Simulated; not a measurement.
# O4YFBi2, revPBE: a self-consistent calculation at fixed positions

Program: an electronic-structure code (development build), plane waves with its own PAW datasets. The cell is a known structure type with other elements put in, at an estimated volume. It was generated, and needn't be a real material.

## Input

Lengths are in Å, energies in eV and positions fractional. Keys for the starting density, mixing and convergence are left out.

```yaml
crystal:
  lattice:
    - [3.695183, 0.0, 0.0]
    - [0.0, 3.695183, 0.0]
    - [0.0, 0.0, 8.529266]
  atoms:
    - { symbol: O, position: [0.5, 0.0, 0.846] }
    - { symbol: O, position: [0.0, 0.5, 0.846] }
    - { symbol: O, position: [0.5, 0.0, 0.154] }
    - { symbol: O, position: [0.0, 0.5, 0.154] }
    - { symbol: "Y", position: [0.0, 0.0, 0.0] }
    - { symbol: F, position: [0.0, 0.0, 0.5] }
    - { symbol: Bi, position: [0.5, 0.5, 0.7193] }
    - { symbol: Bi, position: [0.5, 0.5, 0.2807] }
kpoints:
  mp_grid: { grid: [5, 5, 2], shift: [0.0, 0.0, 0.0] }
magnetization:
  spin_polarized: false
scf:
  occupations: { method: gaussian, width: 0.0495 }
  lower_state_search: "off"
hamiltonian:
  pseudopotentials: { kind: paw }
  xc: revpbe
basis:
  ecutwfc: 420
```

## Result

- Free energy: -31756.8295 eV per cell, -3969.6037 eV per atom (its zero depends on the PAW datasets)
- Energy extrapolated to zero smearing: -31756.8295 eV per cell
- Valence electrons: 72
- k-points at the start of the run: 12
- Spin: not polarised

Electrons near each atom are the smooth valence density's integral over a sphere (radii in Å: O 0.95, Y 1.40, F 0.96, Bi 1.40). The spheres may overlap, only waves up to 11 Å⁻¹ are summed, and the values aren't ionic charges.

| Atom | Electrons |
|---|---|
| O 1 | 5.82 |
| O 2 | 5.82 |
| O 3 | 5.82 |
| O 4 | 5.82 |
| Y 5 | 9.25 |
| F 6 | 6.63 |
| Bi 7 | 12.93 |
| Bi 8 | 12.93 |

Long-wave Fourier components of the smooth valence density, as its integral over the cell times exp(-iG·r), in electrons:

| h k l | d, Å | Re | Im |
|---|---|---|---|
| 0 0 1 | 8.529 | 10.9 | 0.00 |
| 0 0 2 | 4.265 | -13.2 | 0.00 |
| 0 1 0 | 3.695 | -6.19 | 0.00 |
| 1 0 0 | 3.695 | -6.19 | 0.00 |
| 0 1 1 | 3.391 | 3.70 | 0.00 |
| 0 1 -1 | 3.391 | 3.70 | 0.00 |
| 1 0 1 | 3.391 | 3.70 | 0.00 |
| 1 0 -1 | 3.391 | 3.70 | 0.00 |
| 0 0 3 | 2.843 | -9.31 | 0.00 |
| 0 1 2 | 2.793 | 23.7 | 0.00 |
| 0 1 -2 | 2.793 | 23.7 | 0.00 |
| 1 0 2 | 2.793 | 23.7 | 0.00 |
| 1 0 -2 | 2.793 | 23.7 | 0.00 |
| 1 1 0 | 2.613 | 6.51 | 0.00 |

This state isn't known to be the ground state.
